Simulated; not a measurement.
# Te4Sb2Ag2, a composed functional: a self-consistent calculation at fixed positions

Program: an electronic-structure code (development build), plane waves with its own PAW datasets. The cell is a known structure type with other elements put in, at an estimated volume, with no exact symmetry. It was generated, and needn't be a real material.

## Input

Lengths are in Å, energies in eV and positions fractional. Keys for the starting density, mixing and convergence are left out.

```yaml
crystal:
  lattice:
    - [8.48653776, -0.07317547, 0.00484377]
    - [-0.03658774, 4.27834867, 0.02253405]
    - [0.003425, 0.03186891, 6.41647505]
  atoms:
    - { symbol: Te, position: [0.989699, 0.931502, 0.96608] }
    - { symbol: Te, position: [0.507184, 0.0451, 0.984539] }
    - { symbol: Te, position: [0.250452, 0.499036, 0.498422] }
    - { symbol: Te, position: [0.769138, 0.414587, 0.537641] }
    - { symbol: Sb, position: [0.013974, 0.054563, 0.530905] }
    - { symbol: Sb, position: [0.468494, 0.03365, 0.477602] }
    - { symbol: Ag, position: [0.212782, 0.473791, 0.983238] }
    - { symbol: Ag, position: [0.741367, 0.455077, 0.965543] }
kpoints:
  mp_grid: { grid: [2, 4, 3], shift: [0.0, 0.5, 0.0] }
magnetization:
  spin_polarized: false
scf:
  occupations: { method: cold, width: 0.0211 }
  lower_state_search: "off"
hamiltonian:
  pseudopotentials: { kind: paw }
  xc:
    exchange: { pbe: { weight: 1.0, kappa: 1.244, mu: 0.2086 } }
    correlation: pbesol
basis:
  ecutwfc: 420
```

## Result

- Free energy: -56115.5386 eV per cell, -7014.4423 eV per atom (its zero depends on the PAW datasets)
- Energy extrapolated to zero smearing: -56115.5388 eV per cell
- Valence electrons: 132
- k-points at the start of the run: 12
- Spin: not polarised

Electrons near each atom are the smooth valence density's integral over a sphere (radii in Å: Te 1.40, Sb 1.40, Ag 1.40). The spheres may overlap, only waves up to 11 Å⁻¹ are summed, and the values aren't ionic charges.

| Atom | Electrons |
|---|---|
| Te 1 | 14.12 |
| Te 2 | 14.06 |
| Te 3 | 14.20 |
| Te 4 | 14.17 |
| Sb 5 | 13.14 |
| Sb 6 | 13.00 |
| Ag 7 | 17.95 |
| Ag 8 | 18.05 |

Long-wave Fourier components of the smooth valence density, as the integral over the cell of the density times exp(-iG·r), in electrons:

| h k l | d, Å | Re | Im |
|---|---|---|---|
| 1 0 0 | 8.486 | 5.10 | -1.91 |
| 0 0 1 | 6.416 | 8.54 | 13.6 |
| 1 0 1 | 5.121 | -4.30 | 11.3 |
| 1 0 -1 | 5.115 | 6.37 | -0.71 |
| 0 1 0 | 4.278 | -8.38 | -17.4 |
| 2 0 0 | 4.243 | -7.48 | -2.85 |
| 1 -1 0 | 3.846 | -11.0 | -5.52 |
| 1 1 0 | 3.794 | 1.98 | 5.37 |
| 0 1 1 | 3.576 | -4.44 | 3.14 |
| 0 1 -1 | 3.542 | -8.60 | 8.92 |
| 2 0 1 | 3.541 | -2.04 | -14.8 |
| 2 0 -1 | 3.537 | -4.13 | -9.31 |
| 1 -1 -1 | 3.312 | -2.31 | -8.16 |
| 1 -1 1 | 3.287 | 4.47 | -4.43 |

This state isn't known to be the ground state.
